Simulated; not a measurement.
# Cl2N2Ti2, PBEsol +U: a self-consistent calculation at fixed positions

Program: an electronic-structure code (development build), plane waves with its own PAW datasets. The cell is strained, with displaced atoms. It was generated, and needn't be a real material.

## Input

Lengths are in Å, energies in eV and positions fractional. Keys for the starting density, mixing and convergence are left out.

```yaml
crystal:
  lattice:
    - [3.85966, -0.042911, -0.005074]
    - [-0.035511, 3.177633, -0.056593]
    - [-0.010057, -0.135542, 7.284275]
  atoms:
    - { symbol: Cl, position: [0.007771, 0.002543, 0.345482] }
    - { symbol: Cl, position: [0.525055, 0.51328, 0.676464] }
    - { symbol: "N", position: [0.010538, 0.037434, 0.936562] }
    - { symbol: "N", position: [0.505459, 0.499497, 0.03352] }
    - { symbol: Ti, position: [0.011806, 0.524872, 0.085211], spin: 1, spin_axis: [-0.16669, -0.91425, 0.36928] }
    - { symbol: Ti, position: [0.508286, 0.006907, 0.907188], spin: 1, spin_axis: [-0.19973, -0.27739, 0.93977] }
kpoints:
  mp_grid: { grid: [5, 6, 3], shift: [0.5, 0.5, 0.0] }
magnetization:
  noncollinear: true
  spin_orbit: false
scf:
  occupations: { method: fermi_dirac, width: 0.0274 }
hamiltonian:
  pseudopotentials: { kind: paw }
  xc: pbesol
  hubbard:
    projectors: all-electron-ortho-atomic
    sites: [{ species: Ti, l: d, u_eff: 2.26 }]
basis:
  ecutwfc: 420
```

## Result

- Free energy: -7830.7628 eV per cell, -1305.1271 eV per atom (its zero depends on the PAW datasets)
- Energy extrapolated to zero smearing: -7830.7628 eV per cell
- Valence electrons: 48
- k-points at the start of the run: 90
- Spin: spinor wavefunctions, with every site's spin moment under 0.01 μB

Electrons near each atom are the smooth valence density's integral over a sphere (radii in Å: Cl 1.28, N 1.02, Ti 1.40). The spheres may overlap, only waves up to 11 Å⁻¹ are summed, and the values aren't ionic charges.

| Atom | Electrons |
|---|---|
| Cl 1 | 6.23 |
| Cl 2 | 6.34 |
| N 3 | 5.16 |
| N 4 | 5.26 |
| Ti 5 | 12.00 |
| Ti 6 | 12.56 |

Eigenvalues of the Hubbard occupation matrices (spin and orbital together):

- Ti 5 3d: 0.17 0.17 0.20 0.20 0.21 0.21 0.31 0.31 0.37 0.37
- Ti 6 3d: 0.18 0.18 0.20 0.20 0.22 0.22 0.33 0.33 0.37 0.37

Long-wave Fourier components of the smooth valence density, as its integral over the cell times exp(-iG·r), in electrons:

| h k l | d, Å | Re | Im |
|---|---|---|---|
| 0 0 1 | 7.281 | 20.8 | 1.73 |
| 1 0 0 | 3.859 | -0.02 | 0.18 |
| 0 0 2 | 3.640 | 9.30 | 2.19 |
| 1 0 -1 | 3.414 | 0.59 | 12.6 |
| 1 0 1 | 3.405 | -1.69 | -13.5 |
| 0 1 0 | 3.175 | 0.01 | 0.26 |
| 0 1 -1 | 2.950 | -1.51 | -3.69 |
| 0 1 1 | 2.873 | -0.03 | 3.40 |
| 1 0 -2 | 2.652 | 0.61 | 3.00 |
| 1 0 2 | 2.644 | 0.46 | -3.76 |
| 1 -1 0 | 2.479 | -1.34 | -0.33 |
| 0 1 -2 | 2.437 | -2.31 | -18.3 |
| 0 0 3 | 2.427 | 6.94 | -0.11 |
| 1 1 0 | 2.425 | -1.46 | 0.28 |

This state isn't known to be the ground state.
